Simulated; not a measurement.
# MnI2, r2SCAN: a self-consistent calculation at fixed positions

Program: an electronic-structure code (development build), plane waves with its own PAW datasets. The cell matches entry 9009110 of the Crystallography Open Database, at 0.998 times its volume per atom.

## Input

Lengths are in Å, energies in eV and positions fractional. Keys for the starting density, mixing and convergence are left out.

```yaml
crystal:
  lattice:
    - [4.157683, 0.0, 0.0]
    - [-2.078841, 3.600663, 0.0]
    - [0.0, 0.0, 6.816201]
  atoms:
    - { symbol: Mn, position: [0.0, 0.0, 0.0] }
    - { symbol: I, position: [0.33333, 0.66667, 0.25] }
    - { symbol: I, position: [0.66667, 0.33333, 0.75] }
kpoints:
  mp_grid: { grid: [5, 5, 3], shift: [0.0, 0.0, 0.0] }
magnetization:
  spin_polarized: false
scf:
  occupations: { method: fermi_dirac }
  lower_state_search: "off"
hamiltonian:
  pseudopotentials: { kind: paw }
  xc: r2scan
basis:
  ecutwfc: 500
```

## Result

- Free energy: -18958.7768 eV per cell, -6319.5923 eV per atom (its zero depends on the PAW datasets)
- Energy extrapolated to zero smearing: -18958.6604 eV per cell
- Valence electrons: 49
- k-points at the start of the run: 12
- Spin: not polarised

Electrons near each atom are the smooth valence density's integral over a sphere (radii in Å: Mn 1.40, I 1.40). The spheres may overlap, only waves up to 11 Å⁻¹ are summed, and the values aren't ionic charges.

| Atom | Electrons |
|---|---|
| Mn 1 | 13.86 |
| I 2 | 15.05 |
| I 3 | 15.05 |

Long-wave Fourier components of the smooth valence density, as its integral over the cell times exp(-iG·r), in electrons:

| h k l | d, Å | Re | Im |
|---|---|---|---|
| 0 0 1 | 6.816 | 13.7 | 0.00 |
| 0 1 0 | 3.601 | -0.22 | 0.00 |
| 1 0 0 | 3.601 | -0.22 | 0.00 |
| 1 -1 0 | 3.601 | -0.22 | 0.00 |
| 0 0 2 | 3.408 | -11.2 | 0.00 |
| 0 1 1 | 3.184 | 29.0 | 0.00 |
| 0 1 -1 | 3.184 | -7.69 | 0.00 |
| 1 0 1 | 3.184 | -7.69 | 0.00 |
| 1 0 -1 | 3.184 | 29.0 | 0.00 |
| 1 -1 1 | 3.184 | 29.0 | 0.00 |
| 1 -1 -1 | 3.184 | -7.69 | 0.00 |
| 0 1 2 | 2.475 | 17.4 | 0.00 |
| 0 1 -2 | 2.475 | 17.4 | 0.00 |
| 1 0 2 | 2.475 | 17.4 | 0.00 |

This state isn't known to be the ground state.
